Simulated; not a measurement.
# Hf4Ga4, PBE: a self-consistent calculation at fixed positions

Program: an electronic-structure code (development build), plane waves with its own PAW datasets. The cell is a known structure type with other elements put in, then strained and with its atoms displaced. It was generated, and needn't be a real material.

## Input

Lengths are in Å, energies in eV and positions fractional. Keys for the starting density, mixing and convergence are left out.

```yaml
crystal:
  lattice:
    - [5.391738, 0.034419, -0.086726]
    - [0.034419, 5.11859, 0.05212]
    - [-0.086726, 0.05212, 5.115714]
  atoms:
    - { symbol: Hf, position: [0.413549, 0.368777, 0.399669] }
    - { symbol: Hf, position: [0.108634, 0.57, 0.887369] }
    - { symbol: Hf, position: [0.897677, 0.111156, 0.650334] }
    - { symbol: Hf, position: [0.61649, 0.889606, 0.072452] }
    - { symbol: Ga, position: [0.040518, 0.100309, 0.104081] }
    - { symbol: Ga, position: [0.440807, 0.908516, 0.562974] }
    - { symbol: Ga, position: [0.535092, 0.385231, 0.88724] }
    - { symbol: Ga, position: [0.926425, 0.57094, 0.435373] }
kpoints:
  mp_grid: { grid: [4, 4, 4], shift: [0.5, 0.5, 0.5] }
magnetization:
  spin_polarized: false
scf:
  occupations: { method: gaussian, width: 0.0675 }
  lower_state_search: "off"
hamiltonian:
  pseudopotentials: { kind: paw }
  xc: pbe
basis:
  ecutwfc: 420
```

## Result

- Free energy: -78016.2694 eV per cell, -9752.0337 eV per atom (its zero depends on the PAW datasets)
- Energy extrapolated to zero smearing: -78016.2592 eV per cell
- Valence electrons: 156
- k-points at the start of the run: 32
- Spin: not polarised

Electrons near each atom are the smooth valence density's integral over a sphere (radii in Å: Hf 1.40, Ga 1.40). The spheres may overlap, only waves up to 11 Å⁻¹ are summed, and the values aren't ionic charges.

| Atom | Electrons |
|---|---|
| Hf 1 | 24.21 |
| Hf 2 | 24.27 |
| Hf 3 | 24.34 |
| Hf 4 | 24.15 |
| Ga 5 | 12.50 |
| Ga 6 | 12.40 |
| Ga 7 | 12.56 |
| Ga 8 | 12.38 |

Long-wave Fourier components of the smooth valence density, as its integral over the cell times exp(-iG·r), in electrons:

| h k l | d, Å | Re | Im |
|---|---|---|---|
| 1 0 0 | 5.389 | -1.02 | 3.30 |
| 0 1 0 | 5.117 | -1.17 | -10.1 |
| 0 0 1 | 5.113 | 2.60 | 10.0 |
| 1 0 -1 | 3.772 | 5.03 | -17.1 |
| 1 1 0 | 3.736 | -5.31 | 25.5 |
| 1 -1 0 | 3.686 | 0.69 | 27.5 |
| 0 1 1 | 3.655 | 5.44 | 16.5 |
| 1 0 1 | 3.649 | 2.01 | 21.9 |
| 0 1 -1 | 3.580 | 1.07 | 18.7 |
| 1 -1 -1 | 3.045 | 1.94 | 34.4 |
| 1 1 -1 | 3.028 | -6.92 | -14.0 |
| 1 1 1 | 3.005 | -13.8 | 22.0 |
| 1 -1 1 | 2.938 | -14.8 | -4.68 |
| 2 0 0 | 2.695 | 43.6 | 2.81 |

This state isn't known to be the ground state.
